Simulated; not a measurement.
# H8N4Ho4, r2SCAN: a self-consistent calculation at fixed positions

Program: an electronic-structure code (development build), plane waves with its own PAW datasets. The cell is a known structure type with other elements put in, then strained and with its atoms displaced. It was generated, and needn't be a real material.

## Input

Lengths are in Å, energies in eV and positions fractional. Keys for the starting density, mixing and convergence are left out.

```yaml
crystal:
  lattice:
    - [-0.022152, 5.726659, -0.036354]
    - [5.629085, -0.022152, 0.015517]
    - [2.787632, 2.889351, -5.743864]
  atoms:
    - { symbol: H, position: [0.476269, 0.510975, 0.761414] }
    - { symbol: H, position: [0.485881, 0.238022, 0.22995] }
    - { symbol: H, position: [0.733368, 0.713902, 0.779396] }
    - { symbol: H, position: [0.252567, 0.518681, 0.243171] }
    - { symbol: "N", position: [0.362676, 0.368083, 0.776734] }
    - { symbol: "N", position: [0.657389, 0.112125, 0.224192] }
    - { symbol: "N", position: [0.879297, 0.906772, 0.750583] }
    - { symbol: "N", position: [0.102552, 0.63729, 0.23168] }
    - { symbol: Ho, position: [0.994437, 0.005786, 0.001089] }
    - { symbol: Ho, position: [0.76557, 0.255895, 0.496988] }
    - { symbol: Ho, position: [0.500308, 0.018061, 0.995254] }
    - { symbol: Ho, position: [0.009985, 0.494961, 0.98566] }
    - { symbol: H, position: [0.279803, 0.438207, 0.630495] }
    - { symbol: H, position: [0.582174, 0.926255, 0.380566] }
    - { symbol: H, position: [0.083365, 0.969579, 0.618148] }
    - { symbol: H, position: [0.054988, 0.682643, 0.39337] }
kpoints:
  mp_grid: { grid: [4, 4, 3], shift: [0.5, 0.5, 0.5] }
magnetization:
  spin_polarized: false
scf:
  occupations: { method: fermi_dirac }
  lower_state_search: standard
hamiltonian:
  pseudopotentials: { kind: paw }
  xc: r2scan
total_charge: -2
basis:
  ecutwfc: 500
```

## Result

- Free energy: -46959.4756 eV per cell, -2934.9672 eV per atom (its zero depends on the PAW datasets)
- Energy extrapolated to zero smearing: -46958.8569 eV per cell
- Valence electrons: 114
- k-points at the start of the run: 24
- Spin: not polarised

Electrons near each atom are the smooth valence density's integral over a sphere (radii in Å: H 0.66, N 1.02, Ho 1.40). The spheres may overlap, only waves up to 11 Å⁻¹ are summed, and the values aren't ionic charges.

| Atom | Electrons |
|---|---|
| H 1 | 1.06 |
| H 2 | 0.70 |
| H 3 | 0.66 |
| H 4 | 0.83 |
| N 5 | 5.33 |
| N 6 | 5.25 |
| N 7 | 5.17 |
| N 8 | 5.22 |
| Ho 9 | 19.57 |
| Ho 10 | 19.22 |
| Ho 11 | 19.35 |
| Ho 12 | 19.39 |
| H 13 | 0.69 |
| H 14 | 0.86 |
| H 15 | 0.85 |
| H 16 | 0.73 |

Long-wave Fourier components of the smooth valence density, as its integral over the cell times exp(-iG·r), in electrons:

| h k l | d, Å | Re | Im |
|---|---|---|---|
| 0 0 1 | 5.733 | 36.5 | 1.87 |
| 1 0 1 | 5.149 | 15.8 | -16.9 |
| 1 0 0 | 5.097 | 19.7 | 16.5 |
| 0 1 0 | 5.064 | 16.7 | -20.1 |
| 0 1 1 | 5.042 | 17.8 | 11.7 |
| 1 -1 0 | 4.030 | -30.4 | 3.26 |
| 1 1 1 | 3.999 | -30.0 | 4.23 |
| 1 -1 1 | 3.317 | -0.61 | 14.8 |
| 1 1 2 | 3.288 | 0.34 | -19.2 |
| 1 -1 -1 | 3.277 | 0.70 | -14.9 |
| 1 1 0 | 3.272 | 0.35 | 16.5 |
| 1 0 2 | 3.198 | 15.3 | 13.6 |
| 0 1 -1 | 3.170 | 13.9 | 11.6 |
| 1 0 -1 | 3.160 | 11.0 | -14.2 |

This state isn't known to be the ground state.
